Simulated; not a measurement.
# La4Li4Se8, r2SCAN: a self-consistent calculation at fixed positions

Program: an electronic-structure code (development build), plane waves with its own PAW datasets. The cell is a known structure type with other elements put in, then strained and with its atoms displaced. It was generated, and needn't be a real material.

## Input

Lengths are in Å, energies in eV and positions fractional. Keys for the starting density, mixing and convergence are left out.

```yaml
crystal:
  lattice:
    - [4.253998, 6.11117, -0.012289]
    - [-3.618252, 6.11338, 0.068177]
    - [0.042446, 0.295271, 7.083991]
  atoms:
    - { symbol: La, position: [0.503692, 0.226687, 0.51262] }
    - { symbol: La, position: [0.504844, 0.762608, 0.4837] }
    - { symbol: Li, position: [0.024922, 0.720198, 0.004935] }
    - { symbol: Li, position: [0.972003, 0.279901, 0.993574] }
    - { symbol: La, position: [0.920309, 0.806737, 0.498524] }
    - { symbol: La, position: [0.084688, 0.184899, 0.502105] }
    - { symbol: Se, position: [0.096501, 0.442139, 0.759046] }
    - { symbol: Se, position: [0.900517, 0.567331, 0.243644] }
    - { symbol: Se, position: [0.655008, 0.90625, 0.786283] }
    - { symbol: Se, position: [0.3326, 0.10203, 0.215694] }
    - { symbol: Se, position: [0.132013, 0.878115, 0.773609] }
    - { symbol: Se, position: [0.871287, 0.117386, 0.231895] }
    - { symbol: Se, position: [0.700582, 0.377375, 0.74862] }
    - { symbol: Se, position: [0.2957, 0.629757, 0.256198] }
    - { symbol: Li, position: [0.537253, 0.194261, 0.01521] }
    - { symbol: Li, position: [0.463496, 0.794575, 0.993105] }
kpoints:
  mp_grid: { grid: [3, 3, 3], shift: [0.5, 0.0, 0.0] }
magnetization:
  spin_polarized: false
scf:
  occupations: { method: fermi_dirac }
  lower_state_search: "off"
hamiltonian:
  pseudopotentials: { kind: paw }
  xc: r2scan
basis:
  ecutwfc: 500
```

## Result

- Free energy: -69724.1088 eV per cell, -4357.7568 eV per atom (its zero depends on the PAW datasets)
- Energy extrapolated to zero smearing: -69724.0856 eV per cell
- Valence electrons: 184
- k-points at the start of the run: 14
- Spin: not polarised

Electrons near each atom are the smooth valence density's integral over a sphere (radii in Å: La 1.40, Li 1.40, Se 1.40). The spheres may overlap, only waves up to 11 Å⁻¹ are summed, and the values aren't ionic charges.

| Atom | Electrons |
|---|---|
| La 1 | 8.35 |
| La 2 | 8.35 |
| Li 3 | 3.10 |
| Li 4 | 3.04 |
| La 5 | 8.57 |
| La 6 | 8.57 |
| Se 7 | 15.26 |
| Se 8 | 15.29 |
| Se 9 | 15.38 |
| Se 10 | 15.40 |
| Se 11 | 15.29 |
| Se 12 | 15.31 |
| Se 13 | 15.17 |
| Se 14 | 15.19 |
| Li 15 | 2.77 |
| Li 16 | 2.74 |

Long-wave Fourier components of the smooth valence density, as its integral over the cell times exp(-iG·r), in electrons:

| h k l | d, Å | Re | Im |
|---|---|---|---|
| 0 0 1 | 7.082 | -13.7 | -0.35 |
| 1 0 0 | 6.772 | 17.9 | -0.40 |
| 0 1 0 | 6.460 | 6.56 | 1.23 |
| 1 1 0 | 6.106 | -4.93 | 0.01 |
| 1 0 1 | 4.945 | -10.8 | -1.19 |
| 0 1 1 | 4.846 | -2.18 | -0.86 |
| 1 0 -1 | 4.846 | 15.3 | 0.75 |
| 1 1 1 | 4.735 | -3.42 | -0.24 |
| 0 1 -1 | 4.703 | 3.18 | 0.54 |
| 1 1 -1 | 4.521 | 1.55 | -0.03 |
| 1 -1 0 | 3.931 | -19.9 | -1.10 |
| 2 1 0 | 3.694 | 2.09 | 0.29 |
| 0 0 2 | 3.541 | -65.4 | 2.28 |
| 1 2 0 | 3.541 | -4.40 | 0.48 |

This state isn't known to be the ground state.
